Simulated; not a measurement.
# HgO2, RPBE with spin-orbit coupling: a self-consistent calculation at fixed positions

Program: an electronic-structure code (development build), plane waves with its own PAW datasets. The cell is a known structure type with other elements put in, then strained and with its atoms displaced. It was generated, and needn't be a real material.

## Input

Lengths are in Å, energies in eV and positions fractional. Keys for the starting density, mixing and convergence are left out.

```yaml
crystal:
  lattice:
    - [-0.001347, 3.448402, -0.007187]
    - [3.460369, -0.001347, -0.002377]
    - [1.731638, 1.729959, -3.079558]
  atoms:
    - { symbol: Hg, position: [0.975398, 0.991938, 0.010026] }
    - { symbol: O, position: [0.623217, 0.639995, 0.764777] }
    - { symbol: O, position: [0.366739, 0.390343, 0.207481] }
kpoints:
  mp_grid: { grid: [6, 6, 6], shift: [0.5, 0.0, 0.0] }
magnetization:
  noncollinear: true
  spin_orbit: true
scf:
  occupations: { method: methfessel_paxton, width: 0.2395 }
hamiltonian:
  pseudopotentials: { kind: paw_fr }
  xc: rpbe
basis:
  ecutwfc: 420
```

## Result

- Free energy: -14999.6093 eV per cell, -4999.8698 eV per atom (its zero depends on the PAW datasets)
- Energy extrapolated to zero smearing: -14999.6117 eV per cell
- Valence electrons: 32
- k-points at the start of the run: 108
- Spin: spinor wavefunctions, with every site's spin moment under 0.01 μB

Electrons near each atom are the smooth valence density's integral over a sphere (radii in Å: Hg 1.40, O 0.95). The spheres may overlap, only waves up to 11 Å⁻¹ are summed, and the values aren't ionic charges.

| Atom | Electrons |
|---|---|
| Hg 1 | 18.36 |
| O 2 | 5.79 |
| O 3 | 5.77 |

Long-wave Fourier components of the smooth valence density, as its integral over the cell times exp(-iG·r), in electrons:

| h k l | d, Å | Re | Im |
|---|---|---|---|
| 0 0 1 | 3.075 | 14.0 | -0.67 |
| 0 1 1 | 3.018 | 5.39 | -0.10 |
| 0 1 0 | 3.014 | 6.42 | 1.22 |
| 1 0 1 | 3.013 | 5.27 | 0.29 |
| 1 0 0 | 3.002 | 6.38 | 1.74 |
| 1 -1 0 | 2.444 | 17.4 | 1.99 |
| 1 1 1 | 2.442 | 17.3 | 1.62 |
| 1 1 2 | 1.916 | 9.32 | 0.80 |
| 1 -1 1 | 1.915 | 8.32 | 0.52 |
| 1 -1 -1 | 1.911 | 7.97 | 1.24 |
| 1 1 0 | 1.908 | 6.84 | 1.49 |
| 1 0 2 | 1.765 | 8.44 | 0.62 |
| 0 1 2 | 1.765 | 8.57 | -0.30 |
| 0 1 -1 | 1.763 | 9.36 | 0.14 |

This state isn't known to be the ground state.
